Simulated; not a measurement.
# Ce4As4Rh3Ru, PBE: a self-consistent calculation at fixed positions

Program: an electronic-structure code (development build), plane waves with its own PAW datasets. The cell is a crystal's, with a point defect. It was generated, and needn't be a real material.

## Input

Lengths are in Å, energies in eV and positions fractional. Keys for the starting density, mixing and convergence are left out.

```yaml
crystal:
  lattice:
    - [7.38026, -0.142964, -0.039077]
    - [-0.081738, 4.28227, -0.017616]
    - [-0.038196, -0.030116, 7.131743]
  atoms:
    - { symbol: Ce, position: [0.984425, 0.268774, 0.724656] }
    - { symbol: Ce, position: [0.510012, 0.790081, 0.222056] }
    - { symbol: Ce, position: [0.486383, 0.244789, 0.746548] }
    - { symbol: Ce, position: [0.017039, 0.736347, 0.294506] }
    - { symbol: As, position: [0.226452, 0.295205, 0.095646] }
    - { symbol: As, position: [0.255412, 0.743008, 0.58561] }
    - { symbol: As, position: [0.747072, 0.24707, 0.415756] }
    - { symbol: As, position: [0.762364, 0.686151, 0.90727] }
    - { symbol: Rh, position: [0.29236, 0.200126, 0.427311] }
    - { symbol: Ru, position: [0.206322, 0.768061, 0.916433] }
    - { symbol: Rh, position: [0.790325, 0.308759, 0.0834] }
    - { symbol: Rh, position: [0.694769, 0.748399, 0.59405] }
kpoints:
  mp_grid: { grid: [3, 4, 3], shift: [0.0, 0.5, 0.5] }
magnetization:
  spin_polarized: false
scf:
  occupations: { method: fermi_dirac }
  lower_state_search: "off"
hamiltonian:
  pseudopotentials: { kind: paw }
  xc: pbe
basis:
  ecutwfc: 420
```

## Result

- Free energy: -70823.5646 eV per cell, -5901.9637 eV per atom (its zero depends on the PAW datasets)
- Energy extrapolated to zero smearing: -70823.3517 eV per cell
- Valence electrons: 175
- k-points at the start of the run: 18
- Spin: not polarised

Electrons near each atom are the smooth valence density's integral over a sphere (radii in Å: Ce 1.40, As 1.40, Rh 1.40, Ru 1.40). The spheres may overlap, only waves up to 11 Å⁻¹ are summed, and the values aren't ionic charges.

| Atom | Electrons |
|---|---|
| Ce 1 | 9.52 |
| Ce 2 | 9.45 |
| Ce 3 | 9.55 |
| Ce 4 | 9.53 |
| As 5 | 14.47 |
| As 6 | 14.73 |
| As 7 | 14.55 |
| As 8 | 14.96 |
| Rh 9 | 16.68 |
| Ru 10 | 15.36 |
| Rh 11 | 16.77 |
| Rh 12 | 16.61 |

Long-wave Fourier components of the smooth valence density, as its integral over the cell times exp(-iG·r), in electrons:

| h k l | d, Å | Re | Im |
|---|---|---|---|
| 1 0 0 | 7.376 | 0.81 | 0.47 |
| 0 0 1 | 7.131 | -4.49 | 1.65 |
| 1 0 -1 | 5.155 | 13.6 | 4.11 |
| 1 0 1 | 5.099 | 9.92 | 0.96 |
| 0 1 0 | 4.280 | -7.35 | -0.26 |
| 1 -1 0 | 3.765 | -6.64 | -8.36 |
| 2 0 0 | 3.688 | -61.3 | -2.61 |
| 0 1 -1 | 3.684 | 11.3 | 1.72 |
| 0 1 1 | 3.656 | -34.8 | -1.08 |
| 1 1 0 | 3.641 | -4.67 | -11.6 |
| 0 0 2 | 3.566 | 20.8 | -3.80 |
| 1 -1 1 | 3.332 | -0.09 | 1.98 |
| 1 -1 -1 | 3.327 | -3.06 | -5.10 |
| 2 0 -1 | 3.291 | -5.77 | -0.57 |

This state isn't known to be the ground state.
